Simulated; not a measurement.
# Tl2Au4C4, a composed functional: a self-consistent calculation at fixed positions

Program: an electronic-structure code (development build), plane waves with its own PAW datasets. The cell is a known structure type with other elements put in, at an estimated volume. It was generated, and needn't be a real material.

## Input

Lengths are in Å, energies in eV and positions fractional. Keys for the starting density, mixing and convergence are left out.

```yaml
crystal:
  lattice:
    - [0.0, 6.269079, 0.0]
    - [5.723177, 0.0, 0.0]
    - [2.861588, 3.13454, -4.642765]
  atoms:
    - { symbol: Tl, position: [0.359, 0.109, 0.782] }
    - { symbol: Tl, position: [0.641, 0.891, 0.218] }
    - { symbol: Au, position: [0.5, 0.5, 0.0] }
    - { symbol: Au, position: [0.0, 0.5, 0.0] }
    - { symbol: C, position: [0.834, 0.298, 0.404] }
    - { symbol: C, position: [0.262, 0.298, 0.404] }
    - { symbol: C, position: [0.166, 0.702, 0.596] }
    - { symbol: C, position: [0.738, 0.702, 0.596] }
    - { symbol: Au, position: [0.0, 0.0, 0.5] }
    - { symbol: Au, position: [0.0, 0.5, 0.5] }
kpoints:
  mp_grid: { grid: [4, 4, 4], shift: [0.0, 0.0, 0.0] }
magnetization:
  spin_polarized: false
scf:
  occupations: { method: fermi_dirac }
  lower_state_search: "off"
hamiltonian:
  pseudopotentials: { kind: paw }
  xc:
    exchange: { pbe: { weight: 1.0, kappa: 0.901, mu: 0.2644 } }
    correlation: lyp
basis:
  ecutwfc: 420
```

## Result

- Free energy: -76849.5359 eV per cell, -7684.9536 eV per atom (its zero depends on the PAW datasets)
- Energy extrapolated to zero smearing: -76849.4442 eV per cell
- Valence electrons: 118
- k-points at the start of the run: 18
- Spin: not polarised

Electrons near each atom are the smooth valence density's integral over a sphere (radii in Å: Tl 1.40, Au 1.40, C 1.06). The spheres may overlap, only waves up to 11 Å⁻¹ are summed, and the values aren't ionic charges.

| Atom | Electrons |
|---|---|
| Tl 1 | 11.23 |
| Tl 2 | 11.23 |
| Au 3 | 18.41 |
| Au 4 | 18.41 |
| C 5 | 4.04 |
| C 6 | 4.04 |
| C 7 | 4.04 |
| C 8 | 4.04 |
| Au 9 | 18.56 |
| Au 10 | 18.56 |

Long-wave Fourier components of the smooth valence density, as its integral over the cell times exp(-iG·r), in electrons:

| h k l | d, Å | Re | Im |
|---|---|---|---|
| 1 0 1 | 5.196 | -21.7 | 0.00 |
| 1 0 0 | 5.196 | 21.7 | 0.00 |
| 0 1 0 | 4.872 | -19.7 | 0.00 |
| 0 1 1 | 4.872 | -19.7 | 0.00 |
| 0 0 1 | 4.643 | -6.54 | 0.00 |
| 2 0 1 | 3.135 | -5.38 | 0.00 |
| 1 1 0 | 3.126 | -15.2 | 0.00 |
| 1 1 2 | 3.126 | 15.2 | 0.00 |
| 1 -1 1 | 3.126 | 15.2 | 0.00 |
| 1 -1 -1 | 3.126 | -15.2 | 0.00 |
| 0 2 1 | 2.862 | 22.1 | 0.00 |
| 1 0 2 | 2.775 | 34.0 | 0.00 |
| 1 0 -1 | 2.775 | -34.0 | 0.00 |
| 0 1 -1 | 2.723 | -20.6 | 0.00 |

This state isn't known to be the ground state.
